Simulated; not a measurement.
# Sr2Mn2P2F2, r2SCAN with spin-orbit coupling: a self-consistent calculation at fixed positions

Program: an electronic-structure code (development build), plane waves with its own PAW datasets. The cell is a known structure type with other elements put in, then strained and with its atoms displaced. It was generated, and needn't be a real material.

## Input

Lengths are in Å, energies in eV and positions fractional. Keys for the starting density, mixing and convergence are left out.

```yaml
crystal:
  lattice:
    - [3.997913, 0.049189, 0.129848]
    - [0.049189, 4.198869, 0.062368]
    - [0.295284, 0.141829, 9.120656]
  atoms:
    - { symbol: Sr, position: [0.259956, 0.2424, 0.340644] }
    - { symbol: Sr, position: [0.733445, 0.764152, 0.66785] }
    - { symbol: Mn, position: [0.251514, 0.770358, 0.99698], spin: 4.5, spin_axis: [0.03235, 0.01554, 0.99936] }
    - { symbol: Mn, position: [0.749006, 0.256262, 0.00144], spin: -4.5, spin_axis: [0.03235, 0.01554, 0.99936] }
    - { symbol: P, position: [0.777842, 0.76822, 0.148748] }
    - { symbol: P, position: [0.257765, 0.246412, 0.851818] }
    - { symbol: F, position: [0.256413, 0.745178, 0.503156] }
    - { symbol: F, position: [0.749066, 0.229408, 0.492637] }
kpoints:
  mp_grid: { grid: [5, 4, 2], shift: [0.5, 0.0, 0.5] }
magnetization:
  noncollinear: true
  spin_orbit: true
scf:
  occupations: { method: fermi_dirac, width: 0.078 }
hamiltonian:
  pseudopotentials: { kind: paw_fr }
  xc: r2scan
basis:
  ecutwfc: 500
```

## Result

- Free energy: -18056.3855 eV per cell, -2257.0482 eV per atom (its zero depends on the PAW datasets)
- Energy extrapolated to zero smearing: -18056.3854 eV per cell
- Valence electrons: 74
- k-points at the start of the run: 40
- Spin: spinor wavefunctions
- Total spin moment of the cell: about (0.0, 0.0, 0.0) μB

Electrons near each atom are the smooth valence density's integral over a sphere (radii in Å: Sr 1.40, Mn 1.40, P 1.39, F 0.96). The spheres may overlap, only waves up to 11 Å⁻¹ are summed, and the values aren't ionic charges. The spin moments are the program's own, under a smooth weight round each atom that overlaps its neighbours', so an atom can show some of a neighbour's spin and they needn't add up to the total.

| Atom | Electrons | Spin moment (x, y, z), μB |
|---|---|---|
| Sr 1 | 8.01 | 0.00, 0.00, 0.00 |
| Sr 2 | 7.99 | 0.00, 0.00, 0.00 |
| Mn 3 | 14.41 | 0.12, 0.06, 3.59 |
| Mn 4 | 14.35 | -0.12, -0.06, -3.61 |
| P 5 | 4.74 | 0.00, 0.00, 0.02 |
| P 6 | 4.75 | 0.00, 0.00, 0.00 |
| F 7 | 6.74 | 0.00, 0.00, 0.00 |
| F 8 | 6.75 | 0.00, 0.00, 0.00 |

Long-wave Fourier components of the smooth valence density, as its integral over the cell times exp(-iG·r), in electrons:

| h k l | d, Å | Re | Im |
|---|---|---|---|
| 0 0 1 | 9.103 | 11.1 | 0.19 |
| 0 0 2 | 4.552 | 29.6 | 0.94 |
| 0 1 0 | 4.197 | 3.01 | -0.08 |
| 1 0 0 | 3.991 | -1.14 | -0.06 |
| 0 1 1 | 3.854 | -6.02 | 0.12 |
| 0 1 -1 | 3.769 | 6.49 | 0.12 |
| 1 0 1 | 3.745 | -3.97 | -0.48 |
| 1 0 -1 | 3.572 | 5.45 | 0.93 |
| 0 1 2 | 3.131 | 13.7 | -0.67 |
| 1 0 2 | 3.101 | 12.0 | -0.73 |
| 0 1 -2 | 3.041 | -10.9 | -0.27 |
| 0 0 3 | 3.034 | 15.5 | -0.87 |
| 1 1 0 | 2.925 | 18.8 | -0.48 |
| 1 0 -2 | 2.909 | -11.0 | -0.19 |

This state isn't known to be the ground state.
